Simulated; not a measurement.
# Lu4Si4Mn4, LDA: a self-consistent calculation at fixed positions

Program: an electronic-structure code (development build), plane waves with its own PAW datasets. The cell is disordered. It was generated, and needn't be a real material.

## Input

Lengths are in Å, energies in eV and positions fractional. Keys for the starting density, mixing and convergence are left out.

```yaml
crystal:
  lattice:
    - [5.637606, -0.159331, -0.829588]
    - [1.051126, 5.931702, 1.080502]
    - [0.142681, -0.221032, 6.445554]
  atoms:
    - { symbol: Lu, position: [0.292609, 0.688412, 0.504834] }
    - { symbol: Lu, position: [0.751518, 0.391966, 0.349058] }
    - { symbol: Lu, position: [0.205794, 0.224182, 0.716186] }
    - { symbol: Lu, position: [0.79301, 0.566007, 0.769038] }
    - { symbol: Si, position: [0.032513, 0.788151, 0.025639] }
    - { symbol: Si, position: [0.224604, 0.364366, 0.281092] }
    - { symbol: Si, position: [0.539253, 0.056312, 0.514129] }
    - { symbol: Si, position: [0.922362, 0.943196, 0.591474] }
    - { symbol: Mn, position: [0.357039, 0.020106, 0.175984] }
    - { symbol: Mn, position: [0.621337, 0.948196, 0.905544] }
    - { symbol: Mn, position: [0.383323, 0.571404, 0.97041] }
    - { symbol: Mn, position: [0.92865, 0.166723, 0.047377] }
kpoints:
  mp_grid: { grid: [3, 3, 3], shift: [0.0, 0.5, 0.5] }
magnetization:
  spin_polarized: false
scf:
  occupations: { method: fermi_dirac }
  lower_state_search: "off"
hamiltonian:
  pseudopotentials: { kind: paw }
  xc: lda
basis:
  ecutwfc: 420
```

## Result

- Free energy: -75767.8284 eV per cell, -6313.9857 eV per atom (its zero depends on the PAW datasets)
- Energy extrapolated to zero smearing: -75767.5761 eV per cell
- Valence electrons: 176
- k-points at the start of the run: 14
- Spin: not polarised

Electrons near each atom are the smooth valence density's integral over a sphere (radii in Å: Lu 1.40, Si 1.40, Mn 1.40). The spheres may overlap, only waves up to 11 Å⁻¹ are summed, and the values aren't ionic charges.

| Atom | Electrons |
|---|---|
| Lu 1 | 23.15 |
| Lu 2 | 23.08 |
| Lu 3 | 23.21 |
| Lu 4 | 23.23 |
| Si 5 | 3.53 |
| Si 6 | 3.58 |
| Si 7 | 3.85 |
| Si 8 | 3.63 |
| Mn 9 | 14.66 |
| Mn 10 | 14.64 |
| Mn 11 | 14.43 |
| Mn 12 | 14.64 |

Long-wave Fourier components of the smooth valence density, as the integral over the cell of the density times exp(-iG·r), in electrons:

| h k l | d, Å | Re | Im |
|---|---|---|---|
| 0 0 1 | 6.316 | 3.10 | 19.3 |
| 0 1 0 | 5.996 | -17.5 | -8.99 |
| 1 0 0 | 5.604 | -6.64 | -4.92 |
| 0 1 1 | 4.755 | 12.3 | -14.5 |
| 1 0 -1 | 4.523 | -5.55 | 4.96 |
| 1 1 0 | 4.408 | 2.25 | -39.1 |
| 0 1 -1 | 4.032 | 29.4 | 2.30 |
| 1 0 1 | 3.924 | 1.58 | 19.7 |
| 1 -1 0 | 3.839 | -10.7 | 2.70 |
| 1 1 1 | 3.629 | -16.2 | -32.2 |
| 1 -1 -1 | 3.622 | 24.5 | -15.2 |
| 1 1 -1 | 3.600 | -12.6 | 38.1 |
| 0 0 2 | 3.158 | -3.05 | 10.6 |
| 1 -1 1 | 3.021 | 7.77 | 46.8 |

This state isn't known to be the ground state. Spin polarisation was switched off, and a magnetic state may lie much lower.
